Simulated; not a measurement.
# Pt2Cu2Se10Rb2, PBE: a self-consistent calculation at fixed positions

Program: an electronic-structure code (development build), plane waves with its own PAW datasets. The cell is a known structure type with other elements put in, then strained and with its atoms displaced. It was generated, and needn't be a real material.

## Input

Lengths are in Å, energies in eV and positions fractional. Keys for the starting density, mixing and convergence are left out.

```yaml
crystal:
  lattice:
    - [6.26744, 0.021745, 0.001956]
    - [0.025272, 7.260881, -0.011069]
    - [-1.914388, -0.020036, 8.770534]
  atoms:
    - { symbol: Pt, position: [0.489723, 0.006664, 0.498657] }
    - { symbol: Pt, position: [0.548651, 0.488846, 0.504903] }
    - { symbol: Cu, position: [0.08133, 0.272814, 0.594384] }
    - { symbol: Cu, position: [0.919469, 0.718754, 0.368131] }
    - { symbol: Se, position: [0.747688, 0.269083, 0.618576] }
    - { symbol: Se, position: [0.276491, 0.741189, 0.358409] }
    - { symbol: Se, position: [0.643012, 0.25869, 0.869119] }
    - { symbol: Se, position: [0.29685, 0.748321, 0.120416] }
    - { symbol: Se, position: [0.041318, 0.780815, 0.640913] }
    - { symbol: Se, position: [0.973437, 0.27453, 0.369765] }
    - { symbol: Se, position: [0.305748, 0.966335, 0.711522] }
    - { symbol: Se, position: [0.677507, 0.498855, 0.286348] }
    - { symbol: Se, position: [0.687176, 0.006028, 0.30436] }
    - { symbol: Se, position: [0.322164, 0.495734, 0.707146] }
    - { symbol: Rb, position: [0.301617, 0.205181, 0.040638] }
    - { symbol: Rb, position: [0.768527, 0.778518, 0.951543] }
kpoints:
  mp_grid: { grid: [3, 3, 2], shift: [0.0, 0.0, 0.0] }
magnetization:
  spin_polarized: false
scf:
  occupations: { method: fermi_dirac }
  lower_state_search: "off"
hamiltonian:
  pseudopotentials: { kind: paw }
  xc: pbe
basis:
  ecutwfc: 420
```

## Result

- Free energy: -99523.7829 eV per cell, -6220.2364 eV per atom (its zero depends on the PAW datasets)
- Energy extrapolated to zero smearing: -99523.7744 eV per cell
- Valence electrons: 252
- k-points at the start of the run: 10
- Spin: not polarised

Electrons near each atom are the smooth valence density's integral over a sphere (radii in Å: Pt 1.40, Cu 1.40, Se 1.40, Rb 1.40). The spheres may overlap, only waves up to 11 Å⁻¹ are summed, and the values aren't ionic charges.

| Atom | Electrons |
|---|---|
| Pt 1 | 17.09 |
| Pt 2 | 17.42 |
| Cu 3 | 19.41 |
| Cu 4 | 18.88 |
| Se 5 | 15.66 |
| Se 6 | 15.36 |
| Se 7 | 14.99 |
| Se 8 | 15.20 |
| Se 9 | 15.26 |
| Se 10 | 15.38 |
| Se 11 | 15.34 |
| Se 12 | 15.33 |
| Se 13 | 15.12 |
| Se 14 | 15.02 |
| Rb 15 | 7.47 |
| Rb 16 | 7.47 |

Long-wave Fourier components of the smooth valence density, as its integral over the cell times exp(-iG·r), in electrons:

| h k l | d, Å | Re | Im |
|---|---|---|---|
| 0 0 1 | 8.771 | -81.3 | -2.33 |
| 0 1 0 | 7.261 | -5.86 | 0.24 |
| 1 0 0 | 6.124 | -12.3 | 0.14 |
| 1 0 -1 | 5.613 | -37.3 | -2.61 |
| 0 1 -1 | 5.601 | -27.9 | 3.67 |
| 0 1 1 | 5.585 | 42.0 | 10.2 |
| 1 1 0 | 4.695 | 27.6 | -2.72 |
| 1 -1 0 | 4.667 | -33.4 | -14.2 |
| 1 0 1 | 4.584 | 8.89 | -8.85 |
| 1 1 -1 | 4.457 | 8.47 | 5.33 |
| 1 -1 -1 | 4.425 | -1.29 | -8.26 |
| 0 0 2 | 4.386 | -7.06 | 2.23 |
| 1 0 -2 | 3.990 | 38.6 | 6.62 |
| 1 1 1 | 3.881 | -8.62 | 18.1 |

This state isn't known to be the ground state.
